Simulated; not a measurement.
# NiTb5, PBE: a self-consistent calculation at fixed positions

Program: an electronic-structure code (development build), plane waves with its own PAW datasets. The system is an isolated atom, molecule or cluster in a periodic box.

## Input

Lengths are in Å, energies in eV and positions fractional. Keys for the starting density, mixing and convergence are left out.

```yaml
crystal:
  lattice:
    - [17.50166, 0.0, 0.0]
    - [0.0, 17.50166, 0.0]
    - [0.0, 0.0, 17.50166]
  atoms:
    - { symbol: Ni, position: [0.5, 0.5, 0.5] }
    - { symbol: Tb, position: [0.549419529, 0.351741413, 0.450580471] }
    - { symbol: Tb, position: [0.648258587, 0.450580471, 0.549419529] }
    - { symbol: Tb, position: [0.450580471, 0.450580471, 0.351741413] }
    - { symbol: Tb, position: [0.450580471, 0.252902355, 0.549419529] }
    - { symbol: Tb, position: [0.351741413, 0.549419529, 0.450580471] }
kpoints:
  mp_grid: { grid: [1, 1, 1], shift: [0.0, 0.0, 0.0] }
magnetization:
  spin_polarized: false
scf:
  occupations: { method: fermi_dirac }
  lower_state_search: "off"
hamiltonian:
  pseudopotentials: { kind: paw }
  xc: pbe
basis:
  ecutwfc: 420
```

## Result

- Free energy: -55523.2109 eV per cell, -9253.8685 eV per atom (its zero depends on the PAW datasets)
- Energy extrapolated to zero smearing: -55521.0521 eV per cell
- Valence electrons: 113
- k-points at the start of the run: 1
- Spin: not polarised

Electrons near each atom are the smooth valence density's integral over a sphere (radii in Å: Ni 1.38, Tb 1.40). The spheres may overlap, only waves up to 11 Å⁻¹ are summed, and the values aren't ionic charges.

| Atom | Electrons |
|---|---|
| Ni 1 | 17.31 |
| Tb 2 | 17.02 |
| Tb 3 | 16.86 |
| Tb 4 | 16.94 |
| Tb 5 | 16.83 |
| Tb 6 | 16.87 |

Long-wave Fourier components of the smooth valence density, as its integral over the cell times exp(-iG·r), in electrons:

| h k l | d, Å | Re | Im |
|---|---|---|---|
| 0 0 1 | 17.502 | -99.9 | -14.9 |
| 0 1 0 | 17.502 | -82.5 | -39.3 |
| 1 0 0 | 17.502 | -93.3 | -5.66 |
| 0 1 1 | 12.376 | 72.0 | 51.9 |
| 0 1 -1 | 12.376 | 71.9 | 17.6 |
| 1 0 1 | 12.376 | 72.1 | 17.2 |
| 1 0 -1 | 12.376 | 92.1 | -10.6 |
| 1 1 0 | 12.376 | 71.9 | 38.7 |
| 1 -1 0 | 12.376 | 59.7 | -34.6 |
| 1 1 1 | 10.105 | -50.5 | -50.2 |
| 1 1 -1 | 10.105 | -75.7 | -14.9 |
| 1 -1 1 | 10.105 | -40.3 | 18.0 |
| 1 -1 -1 | 10.105 | -60.8 | 46.7 |
| 0 0 2 | 8.751 | 69.7 | 17.0 |

This state isn't known to be the ground state.
